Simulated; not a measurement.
# Br2B2Hf2, r2SCANh: a self-consistent calculation at fixed positions

Program: an electronic-structure code (development build), plane waves with its own PAW datasets. The cell is a known structure type with other elements put in, then strained and with its atoms displaced. It was generated, and needn't be a real material.

## Input

Lengths are in Å, energies in eV and positions fractional. Keys for the starting density, mixing and convergence are left out.

```yaml
crystal:
  lattice:
    - [4.016448, -0.002534, -0.033213]
    - [-0.002192, 3.543846, 0.005371]
    - [-0.069741, 0.013038, 8.409842]
  atoms:
    - { symbol: Br, position: [0.259905, 0.249929, 0.337426] }
    - { symbol: Br, position: [0.742893, 0.749655, 0.66314] }
    - { symbol: B, position: [0.246563, 0.246409, 0.959229] }
    - { symbol: B, position: [0.747436, 0.75275, 0.039856] }
    - { symbol: Hf, position: [0.244353, 0.749085, 0.096892] }
    - { symbol: Hf, position: [0.741752, 0.252115, 0.900555] }
kpoints:
  mp_grid: { grid: [3, 3, 1], shift: [0, 0, 0] }
magnetization:
  spin_polarized: false
scf:
  occupations: { method: fermi_dirac }
hamiltonian:
  pseudopotentials: { kind: paw }
  xc: r2scanh
basis:
  ecutwfc: 500
```

## Result

The hybrid ran on the mesh above. Its free energy and density were then corrected to a 5×5×2 mesh, by adding the change that an r2SCAN run showed between the two meshes.

- Free energy: -37360.4159 eV per cell, -6226.7360 eV per atom (its zero depends on the PAW datasets)
- Valence electrons: 72
- k-points at the start of the run: 5
- Spin: not polarised

Electrons near each atom are the smooth valence density's integral over a sphere (radii in Å: Br 1.40, B 1.15, Hf 1.40). The spheres may overlap, only waves up to 11 Å⁻¹ are summed, and the values aren't ionic charges.

| Atom | Electrons |
|---|---|
| Br 1 | 6.14 |
| Br 2 | 6.15 |
| B 3 | 3.39 |
| B 4 | 3.38 |
| Hf 5 | 24.73 |
| Hf 6 | 24.73 |

Long-wave Fourier components of the smooth valence density, as its integral over the cell times exp(-iG·r), in electrons:

| h k l | d, Å | Re | Im |
|---|---|---|---|
| 0 0 1 | 8.409 | 38.6 | 0.34 |
| 0 0 2 | 4.205 | 13.5 | 0.27 |
| 1 0 0 | 4.016 | -0.76 | -0.02 |
| 1 0 -1 | 3.647 | 28.0 | 0.72 |
| 1 0 1 | 3.601 | -27.8 | -1.08 |
| 0 1 0 | 3.544 | -0.30 | 0.00 |
| 0 1 1 | 3.269 | 16.0 | 0.09 |
| 0 1 -1 | 3.262 | -16.4 | 0.27 |
| 1 0 -2 | 2.928 | 26.3 | 0.89 |
| 1 0 2 | 2.880 | -26.0 | -1.94 |
| 0 0 3 | 2.803 | -1.93 | -0.23 |
| 0 1 2 | 2.714 | 35.9 | 0.38 |
| 0 1 -2 | 2.706 | -35.9 | 0.59 |
| 1 -1 0 | 2.659 | -25.2 | -1.52 |

This state isn't known to be the ground state.
